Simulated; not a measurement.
# Ge2Lu2Au2, PBE: a self-consistent calculation at fixed positions

Program: an electronic-structure code (development build), plane waves with its own PAW datasets. The cell matches entry 1510166 of the Crystallography Open Database, at 1.037 times its volume per atom.

## Input

Lengths are in Å, energies in eV and positions fractional. Keys for the starting density, mixing and convergence are left out.

```yaml
crystal:
  lattice:
    - [4.430624, 0.0, 0.0]
    - [-2.215312, 3.837037, 0.0]
    - [0.0, 0.0, 7.200131]
  atoms:
    - { symbol: Ge, position: [0.3333, 0.6667, 0.2886] }
    - { symbol: Ge, position: [0.6666, 0.3333, 0.7886] }
    - { symbol: Lu, position: [0.0, 0.0, 0.9941] }
    - { symbol: Lu, position: [0.0, 0.0, 0.4941] }
    - { symbol: Au, position: [0.3333, 0.6667, 0.7] }
    - { symbol: Au, position: [0.6666, 0.3333, 0.2] }
kpoints:
  mp_grid: { grid: [5, 5, 3], shift: [0.0, 0.0, 0.0] }
magnetization:
  spin_polarized: false
scf:
  occupations: { method: fermi_dirac }
  lower_state_search: "off"
hamiltonian:
  pseudopotentials: { kind: paw }
  xc: pbe
basis:
  ecutwfc: 420
```

## Result

- Free energy: -64357.9728 eV per cell, -10726.3288 eV per atom (its zero depends on the PAW datasets)
- Energy extrapolated to zero smearing: -64357.9519 eV per cell
- Valence electrons: 116
- k-points at the start of the run: 24
- Spin: not polarised

Electrons near each atom are the smooth valence density's integral over a sphere (radii in Å: Ge 1.40, Lu 1.40, Au 1.40). The spheres may overlap, only waves up to 11 Å⁻¹ are summed, and the values aren't ionic charges.

| Atom | Electrons |
|---|---|
| Ge 1 | 13.08 |
| Ge 2 | 13.08 |
| Lu 3 | 22.84 |
| Lu 4 | 22.84 |
| Au 5 | 18.04 |
| Au 6 | 18.04 |

Long-wave Fourier components of the smooth valence density, as its integral over the cell times exp(-iG·r), in electrons:

| h k l | d, Å | Re | Im |
|---|---|---|---|
| 0 1 0 | 3.837 | 13.8 | 0.00 |
| 1 0 0 | 3.837 | 13.8 | -0.01 |
| 1 -1 0 | 3.837 | 13.8 | -0.01 |
| 0 0 2 | 3.600 | -2.95 | -3.07 |
| 0 1 1 | 3.386 | -3.88 | -11.2 |
| 0 1 -1 | 3.386 | 3.88 | -11.2 |
| 1 0 1 | 3.386 | 3.88 | 11.2 |
| 1 0 -1 | 3.386 | -3.88 | 11.2 |
| 1 -1 1 | 3.386 | -3.88 | -11.2 |
| 1 -1 -1 | 3.386 | 3.88 | -11.2 |
| 0 1 2 | 2.625 | 47.5 | 4.15 |
| 0 1 -2 | 2.625 | 47.5 | -4.15 |
| 1 0 2 | 2.625 | 47.5 | 4.16 |
| 1 0 -2 | 2.625 | 47.5 | -4.14 |

This state isn't known to be the ground state.
